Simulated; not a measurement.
# Ba4Ru8S8, RPBE: a self-consistent calculation at fixed positions

Program: an electronic-structure code (development build), plane waves with its own PAW datasets. The cell is a crystal's, with a point defect. It was generated, and needn't be a real material.

## Input

Lengths are in Å, energies in eV and positions fractional. Keys for the starting density, mixing and convergence are left out.

```yaml
crystal:
  lattice:
    - [-3.154793, 9.478362, 6.324952]
    - [6.304622, -0.002863, 0.001811]
    - [3.149067, 3.15523, -6.32148]
  atoms:
    - { symbol: Ba, position: [0.182404, 0.618321, 0.937027] }
    - { symbol: Ba, position: [0.67812, 0.649328, 0.430887] }
    - { symbol: Ba, position: [0.309209, 0.374533, 0.566068] }
    - { symbol: Ba, position: [0.813785, 0.397589, 0.049832] }
    - { symbol: Ru, position: [0.994441, 0.482647, 0.517654] }
    - { symbol: Ru, position: [0.512334, 0.504063, 0.9875] }
    - { symbol: Ru, position: [0.246613, 0.010092, 0.25629] }
    - { symbol: S, position: [0.75028, 0.995505, 0.755748] }
    - { symbol: Ru, position: [0.997151, 0.988864, 0.497732] }
    - { symbol: Ru, position: [0.509428, 0.033602, 0.983652] }
    - { symbol: Ru, position: [0.014461, 0.979675, 0.030207] }
    - { symbol: Ru, position: [0.497275, 0.984083, 0.49612] }
    - { symbol: S, position: [0.063595, 0.371549, 0.307343] }
    - { symbol: S, position: [0.556766, 0.374422, 0.802798] }
    - { symbol: S, position: [0.190095, 0.146756, 0.919128] }
    - { symbol: S, position: [0.666572, 0.094979, 0.43626] }
    - { symbol: S, position: [0.438077, 0.595522, 0.216391] }
    - { symbol: S, position: [0.926622, 0.613046, 0.689366] }
    - { symbol: S, position: [0.312497, 0.902691, 0.567018] }
    - { symbol: Ru, position: [0.814318, 0.85599, 0.064857] }
kpoints:
  mp_grid: { grid: [2, 3, 3], shift: [0.5, 0.0, 0.0] }
magnetization:
  spin_polarized: false
scf:
  occupations: { method: fermi_dirac }
  lower_state_search: "off"
hamiltonian:
  pseudopotentials: { kind: paw }
  xc: rpbe
total_charge: 2
basis:
  ecutwfc: 420
```

## Result

- Free energy: -78183.4698 eV per cell, -3909.1735 eV per atom (its zero depends on the PAW datasets)
- Energy extrapolated to zero smearing: -78182.9292 eV per cell
- Valence electrons: 214
- k-points at the start of the run: 9
- Spin: not polarised

Electrons near each atom are the smooth valence density's integral over a sphere (radii in Å: Ba 1.40, Ru 1.40, S 1.32). The spheres may overlap, only waves up to 11 Å⁻¹ are summed, and the values aren't ionic charges.

| Atom | Electrons |
|---|---|
| Ba 1 | 7.35 |
| Ba 2 | 7.40 |
| Ba 3 | 7.38 |
| Ba 4 | 7.39 |
| Ru 5 | 14.88 |
| Ru 6 | 14.94 |
| Ru 7 | 14.84 |
| S 8 | 5.24 |
| Ru 9 | 14.86 |
| Ru 10 | 15.00 |
| Ru 11 | 14.94 |
| Ru 12 | 15.20 |
| S 13 | 5.44 |
| S 14 | 5.95 |
| S 15 | 5.48 |
| S 16 | 5.65 |
| S 17 | 5.29 |
| S 18 | 5.60 |
| S 19 | 5.57 |
| Ru 20 | 15.16 |

Long-wave Fourier components of the smooth valence density, as its integral over the cell times exp(-iG·r), in electrons:

| h k l | d, Å | Re | Im |
|---|---|---|---|
| 1 0 0 | 11.305 | 3.23 | 0.00 |
| 0 0 1 | 7.011 | 7.07 | -11.3 |
| 1 0 -1 | 6.323 | -6.63 | 14.0 |
| 2 0 0 | 5.652 | 38.8 | 0.75 |
| 1 0 1 | 5.650 | -17.9 | 5.13 |
| 0 1 0 | 5.644 | 30.4 | 6.56 |
| 1 -1 -1 | 5.641 | 31.6 | 3.38 |
| 1 -1 0 | 5.508 | 12.5 | -10.9 |
| 0 1 1 | 5.503 | 5.51 | -10.9 |
| 2 0 -1 | 4.697 | -7.67 | -10.9 |
| 2 -1 -1 | 4.689 | 1.75 | 3.87 |
| 1 1 0 | 4.689 | -9.19 | -0.12 |
| 2 -1 0 | 4.464 | 8.26 | 5.11 |
| 1 1 1 | 4.460 | 8.63 | 10.3 |

This state isn't known to be the ground state.
